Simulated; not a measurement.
# Au4Cs2, PBE0: a self-consistent calculation at fixed positions

Program: an electronic-structure code (development build), plane waves with its own PAW datasets. The cell is a known structure type with other elements put in, at an estimated volume. It was generated, and needn't be a real material.

## Input

Lengths are in Å, energies in eV and positions fractional. Keys for the starting density, mixing and convergence are left out.

```yaml
crystal:
  lattice:
    - [0.0, 4.256155, 4.256155]
    - [4.256155, 0.0, 4.256155]
    - [4.256155, 4.256155, 0.0]
  atoms:
    - { symbol: Au, position: [0.625, 0.625, 0.625] }
    - { symbol: Au, position: [0.125, 0.625, 0.625] }
    - { symbol: Au, position: [0.625, 0.625, 0.125] }
    - { symbol: Au, position: [0.625, 0.125, 0.625] }
    - { symbol: Cs, position: [0.0, 0.0, 0.0] }
    - { symbol: Cs, position: [0.25, 0.25, 0.25] }
kpoints:
  mp_grid: { grid: [2, 2, 2], shift: [0, 0, 0] }
magnetization:
  spin_polarized: false
scf:
  occupations: { method: methfessel_paxton, width: 0.0366 }
hamiltonian:
  pseudopotentials: { kind: paw }
  xc: pbe0
basis:
  ecutwfc: 420
```

## Result

The hybrid ran on the mesh above. Its free energy and density were then corrected to a 4×4×4 mesh, by adding the change that a PBE run showed between the two meshes.

- Free energy: -63946.8695 eV per cell, -10657.8116 eV per atom (its zero depends on the PAW datasets)
- Valence electrons: 94
- k-points at the start of the run: 3
- Spin: not polarised

Electrons near each atom are the smooth valence density's integral over a sphere (radii in Å: Au 1.40, Cs 1.40). The spheres may overlap, only waves up to 11 Å⁻¹ are summed, and the values aren't ionic charges.

| Atom | Electrons |
|---|---|
| Au 1 | 17.76 |
| Au 2 | 17.76 |
| Au 3 | 17.76 |
| Au 4 | 17.76 |
| Cs 5 | 6.73 |
| Cs 6 | 6.73 |

Long-wave Fourier components of the smooth valence density, as its integral over the cell times exp(-iG·r), in electrons:

| h k l | d, Å | Re | Im |
|---|---|---|---|
| 0 0 1 | 4.915 | -16.6 | 16.6 |
| 0 1 0 | 4.915 | -16.6 | 16.6 |
| 1 0 0 | 4.915 | -16.6 | 16.6 |
| 1 1 1 | 4.915 | -16.6 | -16.6 |
| 0 1 -1 | 3.010 | 5.94 | 0.00 |
| 1 0 -1 | 3.010 | 5.94 | 0.00 |
| 1 1 2 | 3.010 | 5.94 | 0.00 |
| 1 2 1 | 3.010 | 5.94 | 0.00 |
| 1 -1 0 | 3.010 | 5.94 | 0.00 |
| 2 1 1 | 3.010 | 5.94 | 0.00 |
| 0 1 2 | 2.567 | 16.2 | 16.2 |
| 0 2 1 | 2.567 | 16.2 | 16.2 |
| 1 0 2 | 2.567 | 16.2 | 16.2 |
| 1 1 -1 | 2.567 | 16.2 | -16.2 |

This state isn't known to be the ground state.
